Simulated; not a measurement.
# LiRhF6, PBE +U: a self-consistent calculation at fixed positions

Program: an electronic-structure code (development build), plane waves with its own PAW datasets. The cell is strained, with displaced atoms. It was generated, and needn't be a real material.

## Input

Lengths are in Å, energies in eV and positions fractional. Keys for the starting density, mixing and convergence are left out.

```yaml
crystal:
  lattice:
    - [2.320322, 4.270509, -0.035552]
    - [-2.489906, 4.368419, 0.025848]
    - [0.001251, -2.884686, 4.464596]
  atoms:
    - { symbol: Li, position: [0.486308, 0.511524, 0.498787] }
    - { symbol: Rh, position: [0.984987, 0.989711, 0.985794] }
    - { symbol: F, position: [0.248861, 0.915375, 0.790892] }
    - { symbol: F, position: [0.641805, 0.238108, 0.764957] }
    - { symbol: F, position: [0.918578, 0.634037, 0.777147] }
    - { symbol: F, position: [0.745352, 0.139852, 0.23916] }
    - { symbol: F, position: [0.359097, 0.758812, 0.244191] }
    - { symbol: F, position: [0.089555, 0.369489, 0.242541] }
kpoints:
  mp_grid: { grid: [5, 5, 4], shift: [0.0, 0.5, 0.0] }
magnetization:
  spin_polarized: true
scf:
  occupations: { method: fermi_dirac }
hamiltonian:
  pseudopotentials: { kind: paw }
  xc: pbe
  hubbard:
    projectors: all-electron-ortho-atomic
    sites: [{ species: Rh, l: d, u_eff: 3.83 }]
    double_counting: amf
basis:
  ecutwfc: 420
```

## Result

- Free energy: -11455.6520 eV per cell, -1431.9565 eV per atom (its zero depends on the PAW datasets)
- Energy extrapolated to zero smearing: -11455.6431 eV per cell
- Valence electrons: 62
- k-points at the start of the run: 51
- Spin: collinear
- Total spin moment of the cell: about 0.0 μB

Electrons near each atom are the smooth valence density's integral over a sphere (radii in Å: Li 1.40, Rh 1.40, F 0.96). The spheres may overlap, only waves up to 11 Å⁻¹ are summed, and the values aren't ionic charges. The spin moments are the program's own, from other spheres that don't overlap.

| Atom | Electrons | Spin moment, μB |
|---|---|---|
| Li 1 | 3.45 | 0.00 |
| Rh 2 | 18.28 | 0.01 |
| F 3 | 6.75 | -0.09 |
| F 4 | 6.81 | 0.11 |
| F 5 | 6.80 | -0.02 |
| F 6 | 6.74 | -0.09 |
| F 7 | 6.75 | 0.07 |
| F 8 | 6.70 | 0.01 |

Eigenvalues of the Hubbard occupation matrices (spin up; spin down):

- Rh 2 4d: 0.43 0.45 0.46 0.98 0.98; 0.44 0.45 0.45 0.98 0.99

Long-wave Fourier components of the smooth valence density, as the integral over the cell of the density times exp(-iG·r), in electrons:

| h k l | d, Å | Re | Im |
|---|---|---|---|
| 0 0 1 | 4.460 | 15.0 | 0.69 |
| 1 1 -1 | 4.112 | 13.5 | 1.68 |
| 0 1 0 | 4.095 | 12.2 | -0.59 |
| 1 0 0 | 3.921 | 12.7 | 0.65 |
| 1 1 0 | 3.622 | 18.4 | 1.15 |
| 0 1 -1 | 3.567 | 18.6 | -1.26 |
| 1 0 -1 | 3.551 | 17.6 | -0.60 |
| 0 1 1 | 2.661 | 7.86 | 3.17 |
| 1 1 -2 | 2.648 | 5.90 | -0.02 |
| 1 0 1 | 2.571 | 7.98 | 1.68 |
| 1 2 -1 | 2.514 | -4.13 | 0.72 |
| 2 1 -1 | 2.427 | 0.32 | 1.85 |
| 1 -1 0 | 2.403 | -5.61 | -0.52 |
| 1 1 1 | 2.272 | 4.30 | 0.52 |

This state isn't known to be the ground state.
